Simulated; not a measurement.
# F11Hf2VNa, PBE: a self-consistent calculation at fixed positions

Program: an electronic-structure code (development build), plane waves with its own PAW datasets. The cell is strained, with displaced atoms. It was generated, and needn't be a real material.

## Input

Lengths are in Å, energies in eV and positions fractional. Keys for the starting density, mixing and convergence are left out.

```yaml
crystal:
  lattice:
    - [4.505615, 3.406633, 0.031977]
    - [4.502298, -3.402164, -0.010952]
    - [3.351037, -0.042453, -6.611097]
  atoms:
    - { symbol: F, position: [0.253415, 0.256454, 0.891848] }
    - { symbol: F, position: [0.744197, 0.718538, 0.100883] }
    - { symbol: Hf, position: [0.499674, 0.51331, 0.756647] }
    - { symbol: Hf, position: [0.479042, 0.520523, 0.236931] }
    - { symbol: V, position: [0.996638, 0.013263, 0.499946] }
    - { symbol: F, position: [0.48131, 0.501582, 0.495927] }
    - { symbol: F, position: [0.218734, 0.809235, 0.706058] }
    - { symbol: F, position: [0.197171, 0.790315, 0.302287] }
    - { symbol: F, position: [0.784959, 0.176323, 0.312634] }
    - { symbol: F, position: [0.7765, 0.233613, 0.705667] }
    - { symbol: F, position: [0.305549, 0.662274, 0.006671] }
    - { symbol: F, position: [0.676086, 0.338939, 0.996531] }
    - { symbol: Na, position: [0.998408, 0.997622, 0.004794] }
    - { symbol: F, position: [0.254038, 0.258166, 0.352201] }
    - { symbol: F, position: [0.756622, 0.733793, 0.651638] }
kpoints:
  mp_grid: { grid: [4, 4, 3], shift: [0.5, 0.5, 0.0] }
magnetization:
  spin_polarized: false
scf:
  occupations: { method: gaussian, width: 0.2375 }
  lower_state_search: "off"
hamiltonian:
  pseudopotentials: { kind: paw }
  xc: pbe
basis:
  ecutwfc: 420
```

## Result

- Free energy: -44750.7969 eV per cell, -2983.3865 eV per atom (its zero depends on the PAW datasets)
- Energy extrapolated to zero smearing: -44750.6047 eV per cell
- Valence electrons: 151
- k-points at the start of the run: 24
- Spin: not polarised

Electrons near each atom are the smooth valence density's integral over a sphere (radii in Å: F 0.96, Hf 1.40, V 1.40, Na 1.40). The spheres may overlap, only waves up to 11 Å⁻¹ are summed, and the values aren't ionic charges.

| Atom | Electrons |
|---|---|
| F 1 | 6.74 |
| F 2 | 6.79 |
| Hf 3 | 24.71 |
| Hf 4 | 24.88 |
| V 5 | 12.29 |
| F 6 | 6.89 |
| F 7 | 6.78 |
| F 8 | 6.80 |
| F 9 | 6.74 |
| F 10 | 6.79 |
| F 11 | 6.80 |
| F 12 | 6.77 |
| Na 13 | 8.52 |
| F 14 | 6.78 |
| F 15 | 6.78 |

Long-wave Fourier components of the smooth valence density, as its integral over the cell times exp(-iG·r), in electrons:

| h k l | d, Å | Re | Im |
|---|---|---|---|
| 0 0 1 | 6.619 | 0.75 | 0.22 |
| 1 0 0 | 5.214 | -31.0 | -3.45 |
| 0 1 0 | 5.180 | -33.3 | 3.74 |
| 0 1 1 | 4.844 | -9.22 | 0.62 |
| 1 0 1 | 4.807 | -12.0 | -1.03 |
| 1 1 1 | 4.435 | 0.61 | -1.12 |
| 1 1 0 | 4.022 | 75.3 | -1.13 |
| 1 0 -1 | 3.629 | -0.28 | 0.78 |
| 0 1 -1 | 3.590 | -7.42 | 2.64 |
| 1 1 2 | 3.420 | -25.6 | 1.07 |
| 1 -1 0 | 3.404 | 54.7 | 4.98 |
| 0 0 2 | 3.309 | -22.3 | -0.04 |
| 0 1 2 | 3.268 | 57.3 | -1.40 |
| 1 0 2 | 3.237 | 57.3 | 3.73 |

This state isn't known to be the ground state.
